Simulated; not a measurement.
# O2, r2SCAN: a self-consistent calculation at fixed positions

Program: an electronic-structure code (development build), plane waves with its own PAW datasets. The system is an isolated atom, molecule or cluster in a periodic box.

## Input

Lengths are in Å, energies in eV and positions fractional. Keys for the starting density, mixing and convergence are left out.

```yaml
crystal:
  lattice:
    - [10.065392, 0.0, 0.0]
    - [0.0, 12.005102, 0.0]
    - [0.0, 0.0, 10.260416]
  atoms:
    - { symbol: O, position: [0.024415, 0.554649, 0.00569] }
    - { symbol: O, position: [0.125179, 0.617675, 0.946863] }
kpoints:
  mp_grid: { grid: [1, 1, 1], shift: [0.0, 0.0, 0.0] }
magnetization:
  spin_polarized: false
scf:
  occupations: { method: fermi_dirac, width: 0.0506 }
  lower_state_search: "off"
hamiltonian:
  pseudopotentials: { kind: paw }
  xc: r2scan
basis:
  ecutwfc: 500
```

## Result

- Free energy: -1129.4751 eV per cell, -564.7375 eV per atom (its zero depends on the PAW datasets)
- Energy extrapolated to zero smearing: -1129.4049 eV per cell
- Valence electrons: 12
- k-points at the start of the run: 1
- Spin: not polarised

Electrons near each atom are the smooth valence density's integral over a sphere (radii in Å: O 0.95). The spheres may overlap, only waves up to 11 Å⁻¹ are summed, and the values aren't ionic charges.

| Atom | Electrons |
|---|---|
| O 1 | 5.42 |
| O 2 | 5.42 |

Long-wave Fourier components of the smooth valence density, as its integral over the cell times exp(-iG·r), in electrons:

| h k l | d, Å | Re | Im |
|---|---|---|---|
| 0 1 0 | 12.005 | -9.84 | 5.92 |
| 0 0 1 | 10.260 | 11.3 | 1.70 |
| 1 0 0 | 10.065 | 9.83 | -4.99 |
| 0 1 1 | 7.800 | -10.5 | 4.33 |
| 0 1 -1 | 7.800 | -8.11 | 6.70 |
| 1 1 0 | 7.713 | -5.23 | 8.36 |
| 1 -1 0 | 7.713 | -11.2 | -0.80 |
| 1 0 1 | 7.185 | 10.6 | -3.51 |
| 1 0 -1 | 7.185 | 8.02 | -5.71 |
| 1 1 1 | 6.165 | -6.75 | 7.88 |
| 1 1 -1 | 6.165 | -3.35 | 7.69 |
| 1 -1 1 | 6.165 | -10.7 | -2.39 |
| 1 -1 -1 | 6.165 | -10.4 | 0.81 |
| 0 2 0 | 6.003 | 4.72 | -8.89 |

This state isn't known to be the ground state.
